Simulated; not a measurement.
# Yb4Si8Cr4, a composed functional: a self-consistent calculation at fixed positions

Program: an electronic-structure code (development build), plane waves with its own PAW datasets. The cell is a known structure type with other elements put in, at an estimated volume. It was generated, and needn't be a real material.

## Input

Lengths are in Å, energies in eV and positions fractional. Keys for the starting density, mixing and convergence are left out.

```yaml
crystal:
  lattice:
    - [7.69215, 0.0, 0.0]
    - [0.0, 3.761683, 0.0]
    - [0.0, 0.0, 10.196774]
  atoms:
    - { symbol: Yb, position: [0.13469, 0.25, 0.36364] }
    - { symbol: Yb, position: [0.36531, 0.75, 0.86364] }
    - { symbol: Yb, position: [0.63469, 0.25, 0.13636] }
    - { symbol: Yb, position: [0.86531, 0.75, 0.63636] }
    - { symbol: Si, position: [0.15428, 0.25, 0.68111] }
    - { symbol: Si, position: [0.34572, 0.75, 0.18111] }
    - { symbol: Si, position: [0.65428, 0.25, 0.81889] }
    - { symbol: Si, position: [0.84572, 0.75, 0.31889] }
    - { symbol: Si, position: [0.23285, 0.25, 0.06243] }
    - { symbol: Si, position: [0.26715, 0.75, 0.56243] }
    - { symbol: Si, position: [0.73285, 0.25, 0.43757] }
    - { symbol: Si, position: [0.76715, 0.75, 0.93757] }
    - { symbol: Cr, position: [0.489, 0.25, 0.6113] }
    - { symbol: Cr, position: [0.011, 0.75, 0.1113] }
    - { symbol: Cr, position: [0.989, 0.25, 0.8887] }
    - { symbol: Cr, position: [0.511, 0.75, 0.3887] }
kpoints:
  mp_grid: { grid: [3, 5, 2], shift: [0.0, 0.0, 0.0] }
magnetization:
  spin_polarized: false
scf:
  occupations: { method: fermi_dirac }
  lower_state_search: "off"
hamiltonian:
  pseudopotentials: { kind: paw }
  xc:
    exchange: { pbe: { weight: 1.0, kappa: 0.48, mu: 0.2652 } }
    correlation: lyp
basis:
  ecutwfc: 420
```

## Result

- Free energy: -73952.1691 eV per cell, -4622.0106 eV per atom (its zero depends on the PAW datasets)
- Energy extrapolated to zero smearing: -73951.8012 eV per cell
- Valence electrons: 184
- k-points at the start of the run: 12
- Spin: not polarised

Electrons near each atom are the smooth valence density's integral over a sphere (radii in Å: Yb 1.40, Si 1.40, Cr 1.40). The spheres may overlap, only waves up to 11 Å⁻¹ are summed, and the values aren't ionic charges.

| Atom | Electrons |
|---|---|
| Yb 1 | 22.10 |
| Yb 2 | 22.10 |
| Yb 3 | 22.10 |
| Yb 4 | 22.10 |
| Si 5 | 3.58 |
| Si 6 | 3.58 |
| Si 7 | 3.58 |
| Si 8 | 3.58 |
| Si 9 | 3.61 |
| Si 10 | 3.61 |
| Si 11 | 3.61 |
| Si 12 | 3.61 |
| Cr 13 | 13.29 |
| Cr 14 | 13.29 |
| Cr 15 | 13.29 |
| Cr 16 | 13.29 |

Long-wave Fourier components of the smooth valence density, as its integral over the cell times exp(-iG·r), in electrons:

| h k l | d, Å | Re | Im |
|---|---|---|---|
| 1 0 1 | 6.141 | -0.52 | 0.00 |
| 1 0 -1 | 6.141 | -0.52 | 0.00 |
| 0 0 2 | 5.098 | -2.86 | 0.00 |
| 1 0 2 | 4.250 | 42.9 | 0.00 |
| 1 0 -2 | 4.250 | -42.9 | 0.00 |
| 2 0 0 | 3.846 | 23.8 | 0.00 |
| 2 0 1 | 3.599 | -52.8 | 0.00 |
| 2 0 -1 | 3.599 | 52.8 | 0.00 |
| 0 1 1 | 3.529 | -23.9 | 0.00 |
| 0 1 -1 | 3.529 | 23.9 | 0.00 |
| 1 1 1 | 3.208 | 32.4 | 0.00 |
| 1 1 -1 | 3.208 | 32.4 | 0.00 |
| 1 -1 1 | 3.208 | -32.4 | 0.00 |
| 1 -1 -1 | 3.208 | -32.4 | 0.00 |

This state isn't known to be the ground state.
